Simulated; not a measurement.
# Ba4W2O12Co2, PBE +U: a self-consistent calculation at fixed positions

Program: an electronic-structure code (development build), plane waves with its own PAW datasets. The cell is a known structure type with other elements put in, at an estimated volume. It was generated, and needn't be a real material.

## Input

Lengths are in Å, energies in eV and positions fractional. Keys for the starting density, mixing and convergence are left out.

```yaml
crystal:
  lattice:
    - [4.05198445, 4.05198445, 8.1039689]
    - [-4.05198445, 4.05198445, 0.0]
    - [4.05198445, 4.05198445, 0.0]
  atoms:
    - { symbol: Ba, position: [0.25, 0.0, 0.25] }
    - { symbol: Ba, position: [0.75, 0.5, 0.25] }
    - { symbol: Ba, position: [0.25, 0.5, 0.75] }
    - { symbol: Ba, position: [0.75, 0.0, 0.75] }
    - { symbol: W, position: [0.0, 0.0, 0.0] }
    - { symbol: W, position: [0.5, 0.5, 0.0] }
    - { symbol: O, position: [0.0, 0.7682, 0.2318] }
    - { symbol: O, position: [0.5, 0.2682, 0.2318] }
    - { symbol: O, position: [0.0, 0.2318, 0.2318] }
    - { symbol: O, position: [0.5, 0.7318, 0.2318] }
    - { symbol: O, position: [0.0, 0.2318, 0.7682] }
    - { symbol: O, position: [0.5, 0.7318, 0.7682] }
    - { symbol: O, position: [0.0, 0.7682, 0.7682] }
    - { symbol: O, position: [0.5, 0.2682, 0.7682] }
    - { symbol: O, position: [0.2318, 0.0, 0.7682] }
    - { symbol: O, position: [0.7318, 0.5, 0.7682] }
    - { symbol: O, position: [0.2682, 0.5, 0.2318] }
    - { symbol: O, position: [0.7682, 0.0, 0.2318] }
    - { symbol: Co, position: [0.0, 0.5, 0.5] }
    - { symbol: Co, position: [0.5, 0.0, 0.5] }
kpoints:
  mp_grid: { grid: [3, 3, 4], shift: [0.0, 0.5, 0.5] }
magnetization:
  spin_polarized: true
scf:
  occupations: { method: fermi_dirac, width: 0.1085 }
hamiltonian:
  pseudopotentials: { kind: paw }
  xc: pbe
  hubbard:
    projectors: all-electron-ortho-atomic
    sites: [{ species: Co, l: d, u: 4.47, j: 0.6 }]
basis:
  ecutwfc: 420
```

## Result

- Free energy: -61643.8184 eV per cell, -3082.1909 eV per atom (its zero depends on the PAW datasets)
- Energy extrapolated to zero smearing: -61643.8184 eV per cell
- Valence electrons: 174
- k-points at the start of the run: 18 (the crystal's symmetry wasn't imposed)
- Spin: collinear
- Total spin moment of the cell: about 0.0 μB

Electrons near each atom are the smooth valence density's integral over a sphere (radii in Å: Ba 1.40, W 1.40, O 0.95, Co 1.39). The spheres may overlap, only waves up to 11 Å⁻¹ are summed, and the values aren't ionic charges. The spin moments are the program's own, from other spheres that don't overlap.

| Atom | Electrons | Spin moment, μB |
|---|---|---|
| Ba 1 | 7.42 | 0.00 |
| Ba 2 | 7.42 | 0.00 |
| Ba 3 | 7.42 | 0.00 |
| Ba 4 | 7.42 | 0.00 |
| W 5 | 14.04 | 0.00 |
| W 6 | 14.04 | 0.00 |
| O 7 | 5.78 | -0.03 |
| O 8 | 5.78 | 0.03 |
| O 9 | 5.78 | -0.03 |
| O 10 | 5.78 | 0.03 |
| O 11 | 5.78 | -0.03 |
| O 12 | 5.78 | 0.03 |
| O 13 | 5.78 | -0.03 |
| O 14 | 5.78 | 0.03 |
| O 15 | 5.78 | 0.03 |
| O 16 | 5.78 | -0.03 |
| O 17 | 5.78 | -0.03 |
| O 18 | 5.78 | 0.03 |
| Co 19 | 16.14 | -2.64 |
| Co 20 | 16.14 | 2.64 |

Long-wave Fourier components of the smooth valence density, as its integral over the cell times exp(-iG·r), in electrons:

| h k l | d, Å | Re | Im |
|---|---|---|---|
| 0 0 1 | 4.679 | -1.41 | 0.00 |
| 1 1 0 | 4.679 | -1.39 | 0.00 |
| 1 -1 0 | 4.679 | -1.39 | 0.00 |
| 2 0 1 | 4.679 | -1.41 | 0.00 |
| 1 1 1 | 4.052 | 46.6 | 0.00 |
| 1 -1 1 | 4.052 | 46.6 | 0.00 |
| 2 0 0 | 4.052 | 46.7 | 0.00 |
| 0 1 1 | 3.624 | -0.02 | 0.00 |
| 0 1 -1 | 3.624 | -0.02 | 0.00 |
| 2 1 1 | 3.624 | 0.02 | 0.00 |
| 2 -1 1 | 3.624 | 0.02 | 0.00 |
| 1 0 -1 | 3.308 | 0.03 | 0.00 |
| 3 0 1 | 3.308 | -0.03 | 0.00 |
| 0 2 0 | 2.865 | 33.6 | 0.00 |

This state isn't known to be the ground state.
